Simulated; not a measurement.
# K2C2F4, a composed functional: a self-consistent calculation at fixed positions

Program: an electronic-structure code (development build), plane waves with its own PAW datasets. The cell is a known structure type with other elements put in, then strained and with its atoms displaced. It was generated, and needn't be a real material.

## Input

Lengths are in Å, energies in eV and positions fractional. Keys for the starting density, mixing and convergence are left out.

```yaml
crystal:
  lattice:
    - [-2.872592, 2.889752, 3.540215]
    - [2.642944, -2.8384, 3.306254]
    - [3.024571, 2.990378, -3.497459]
  atoms:
    - { symbol: K, position: [0.264474, 0.270887, 0.020439] }
    - { symbol: K, position: [0.747225, 0.755414, 0.00893] }
    - { symbol: C, position: [0.47947, 0.976511, 0.479542] }
    - { symbol: C, position: [0.991079, 0.487565, 0.48165] }
    - { symbol: F, position: [0.645218, 0.148767, 0.795159] }
    - { symbol: F, position: [0.156502, 0.366699, 0.511145] }
    - { symbol: F, position: [0.36508, 0.856911, 0.204595] }
    - { symbol: F, position: [0.854502, 0.639857, 0.483437] }
kpoints:
  mp_grid: { grid: [4, 4, 4], shift: [0.0, 0.0, 0.0] }
magnetization:
  spin_polarized: false
scf:
  occupations: { method: tetrahedron }
  lower_state_search: "off"
hamiltonian:
  pseudopotentials: { kind: paw }
  xc:
    exchange: { pbe: { weight: 1.0, kappa: 1.214, mu: 0.2077 } }
    correlation: pbesol
basis:
  ecutwfc: 420
```

## Result

- Free energy: -6805.1293 eV per cell, -850.6412 eV per atom (its zero depends on the PAW datasets)
- Valence electrons: 54
- k-points at the start of the run: 36
- Spin: not polarised

Electrons near each atom are the smooth valence density's integral over a sphere (radii in Å: K 1.40, C 1.06, F 0.96). The spheres may overlap, only waves up to 11 Å⁻¹ are summed, and the values aren't ionic charges.

| Atom | Electrons |
|---|---|
| K 1 | 7.89 |
| K 2 | 7.89 |
| C 3 | 5.76 |
| C 4 | 6.76 |
| F 5 | 6.89 |
| F 6 | 7.10 |
| F 7 | 7.10 |
| F 8 | 7.11 |

Long-wave Fourier components of the smooth valence density, as its integral over the cell times exp(-iG·r), in electrons:

| h k l | d, Å | Re | Im |
|---|---|---|---|
| 1 0 -1 | 4.508 | -1.22 | 0.52 |
| 1 0 0 | 4.493 | -1.47 | -0.06 |
| 0 1 -1 | 4.416 | -0.35 | -0.44 |
| 0 1 0 | 4.217 | -1.09 | 0.16 |
| 0 0 1 | 4.186 | -1.92 | -2.17 |
| 1 -1 0 | 3.968 | -2.65 | 0.87 |
| 1 1 -1 | 3.417 | 16.0 | -0.34 |
| 1 -1 1 | 2.937 | 8.18 | 0.12 |
| 1 -1 -1 | 2.826 | 8.58 | 0.68 |
| 1 1 -2 | 2.697 | -19.3 | -0.02 |
| 2 0 -1 | 2.669 | -20.2 | -0.23 |
| 1 1 0 | 2.599 | -19.4 | 0.41 |
| 0 2 -1 | 2.516 | -19.0 | 0.20 |
| 0 1 -2 | 2.496 | -13.5 | 0.72 |

This state isn't known to be the ground state.
